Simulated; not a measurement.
# Zr2Ti2As2, PBE0: a self-consistent calculation at fixed positions

Program: an electronic-structure code (development build), plane waves with its own PAW datasets. The cell is strained, with displaced atoms. It was generated, and needn't be a real material.

## Input

Lengths are in Å, energies in eV and positions fractional. Keys for the starting density, mixing and convergence are left out.

```yaml
crystal:
  lattice:
    - [0.069254, 3.840603, -0.044415]
    - [3.778362, 0.069254, -0.003996]
    - [1.931606, 2.041596, -7.491149]
  atoms:
    - { symbol: Zr, position: [0.331908, 0.298089, 0.36467], spin: 0.0 }
    - { symbol: Zr, position: [0.667642, 0.684145, 0.62044], spin: 0.0 }
    - { symbol: Ti, position: [0.471865, 0.970712, 0.006035], spin: 1.0 }
    - { symbol: Ti, position: [0.996194, 0.505481, 0.993073], spin: -1.0 }
    - { symbol: As, position: [0.155995, 0.142079, 0.741], spin: 0.0 }
    - { symbol: As, position: [0.836457, 0.913388, 0.263249], spin: 0.0 }
kpoints:
  mp_grid: { grid: [5, 5, 3], shift: [0, 0, 0] }
magnetization:
  spin_polarized: true
scf:
  occupations: { method: fermi_dirac }
hamiltonian:
  pseudopotentials: { kind: paw }
  xc: pbe0
basis:
  ecutwfc: 420
```

## Result

- Free energy: -23090.2473 eV per cell, -3848.3746 eV per atom (its zero depends on the PAW datasets)
- Energy extrapolated to zero smearing: -23090.2394 eV per cell
- Valence electrons: 78
- k-points at the start of the run: 38
- Spin: collinear
- Total spin moment of the cell: about 0.0 μB

Electrons near each atom are the smooth valence density's integral over a sphere (radii in Å: Zr 1.40, Ti 1.40, As 1.40). The spheres may overlap, only waves up to 11 Å⁻¹ are summed, and the values aren't ionic charges. The spin moments are the program's own, from other spheres that don't overlap.

| Atom | Electrons | Spin moment, μB |
|---|---|---|
| Zr 1 | 10.09 | 0.00 |
| Zr 2 | 10.03 | -0.01 |
| Ti 3 | 11.01 | 0.52 |
| Ti 4 | 11.04 | -0.53 |
| As 5 | 14.44 | 0.00 |
| As 6 | 14.53 | 0.00 |

Long-wave Fourier components of the smooth valence density, as its integral over the cell times exp(-iG·r), in electrons:

| h k l | d, Å | Re | Im |
|---|---|---|---|
| 0 0 1 | 7.465 | 5.32 | -0.60 |
| 1 0 1 | 3.738 | 14.2 | -0.62 |
| 0 0 2 | 3.733 | -6.05 | 0.66 |
| 1 0 0 | 3.696 | 4.94 | -1.04 |
| 0 1 1 | 3.663 | 6.95 | -2.06 |
| 0 1 0 | 3.660 | 11.4 | -1.43 |
| 1 0 2 | 3.074 | -2.70 | 1.11 |
| 0 1 2 | 3.011 | -5.62 | 5.48 |
| 0 1 -1 | 3.006 | -3.57 | 4.60 |
| 1 0 -1 | 3.006 | -6.27 | -2.91 |
| 1 1 1 | 2.742 | 16.1 | -4.36 |
| 1 -1 0 | 2.644 | 14.2 | 2.59 |
| 1 1 2 | 2.589 | -19.4 | -3.44 |
| 1 1 0 | 2.559 | -20.9 | -2.08 |

This state isn't known to be the ground state.
